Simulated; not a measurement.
# Au2Br6Cs2, ωPBEh: a self-consistent calculation at fixed positions

Program: an electronic-structure code (development build), plane waves with its own PAW datasets. The cell is strained, with displaced atoms. It was generated, and needn't be a real material.

## Input

Lengths are in Å, energies in eV and positions fractional. Keys for the starting density, mixing and convergence are left out.

```yaml
crystal:
  lattice:
    - [-0.039486, 7.657502, -0.01607]
    - [7.763361, -0.039486, 0.04078]
    - [3.832222, 3.820717, -5.597888]
  atoms:
    - { symbol: Au, position: [0.99535, 0.001095, 0.004993] }
    - { symbol: Au, position: [0.499366, 0.499758, 0.001862] }
    - { symbol: Br, position: [0.228346, 0.223835, 0.996535] }
    - { symbol: Br, position: [0.218012, 0.771995, 0.005778] }
    - { symbol: Br, position: [0.78362, 0.773814, 0.997517] }
    - { symbol: Br, position: [0.783709, 0.229213, 0.993959] }
    - { symbol: Br, position: [0.716947, 0.708163, 0.573474] }
    - { symbol: Br, position: [0.283924, 0.283727, 0.428729] }
    - { symbol: Cs, position: [0.749813, 0.247946, 0.505762] }
    - { symbol: Cs, position: [0.251405, 0.753947, 0.494268] }
kpoints:
  mp_grid: { grid: [2, 2, 2], shift: [0, 0, 0] }
magnetization:
  spin_polarized: false
scf:
  occupations: { method: fermi_dirac, width: 0.0258 }
hamiltonian:
  pseudopotentials: { kind: paw }
  xc: wpbeh
basis:
  ecutwfc: 420
```

## Result

The hybrid ran on the mesh above. Its free energy and density were then corrected to a 3×3×3 mesh, by adding the change that a PBE run showed between the two meshes.

- Free energy: -54341.3175 eV per cell, -5434.1318 eV per atom (its zero depends on the PAW datasets)
- Valence electrons: 98
- k-points at the start of the run: 8
- Spin: not polarised

Electrons near each atom are the smooth valence density's integral over a sphere (radii in Å: Au 1.40, Br 1.40, Cs 1.40). The spheres may overlap, only waves up to 11 Å⁻¹ are summed, and the values aren't ionic charges.

| Atom | Electrons |
|---|---|
| Au 1 | 17.98 |
| Au 2 | 17.89 |
| Br 3 | 6.13 |
| Br 4 | 6.10 |
| Br 5 | 6.13 |
| Br 6 | 6.14 |
| Br 7 | 6.17 |
| Br 8 | 6.17 |
| Cs 9 | 6.67 |
| Cs 10 | 6.67 |

Long-wave Fourier components of the smooth valence density, as its integral over the cell times exp(-iG·r), in electrons:

| h k l | d, Å | Re | Im |
|---|---|---|---|
| 0 1 0 | 6.415 | 0.80 | -0.20 |
| 0 1 1 | 6.353 | 1.45 | -0.47 |
| 1 0 1 | 6.337 | 0.66 | 0.07 |
| 1 0 0 | 6.313 | 1.78 | 0.33 |
| 0 0 1 | 5.610 | 32.0 | -0.42 |
| 1 -1 0 | 5.479 | 31.4 | -0.18 |
| 1 1 1 | 5.424 | 31.3 | 0.07 |
| 1 -1 1 | 3.940 | 30.1 | 0.01 |
| 1 1 0 | 3.908 | 29.9 | 0.29 |
| 1 -1 -1 | 3.900 | 29.9 | 0.83 |
| 1 1 2 | 3.891 | 29.9 | -1.09 |
| 0 2 1 | 3.881 | 29.4 | -0.70 |
| 2 0 1 | 3.829 | 29.5 | 0.66 |
| 0 1 -1 | 3.383 | 5.72 | 0.27 |

This state isn't known to be the ground state.
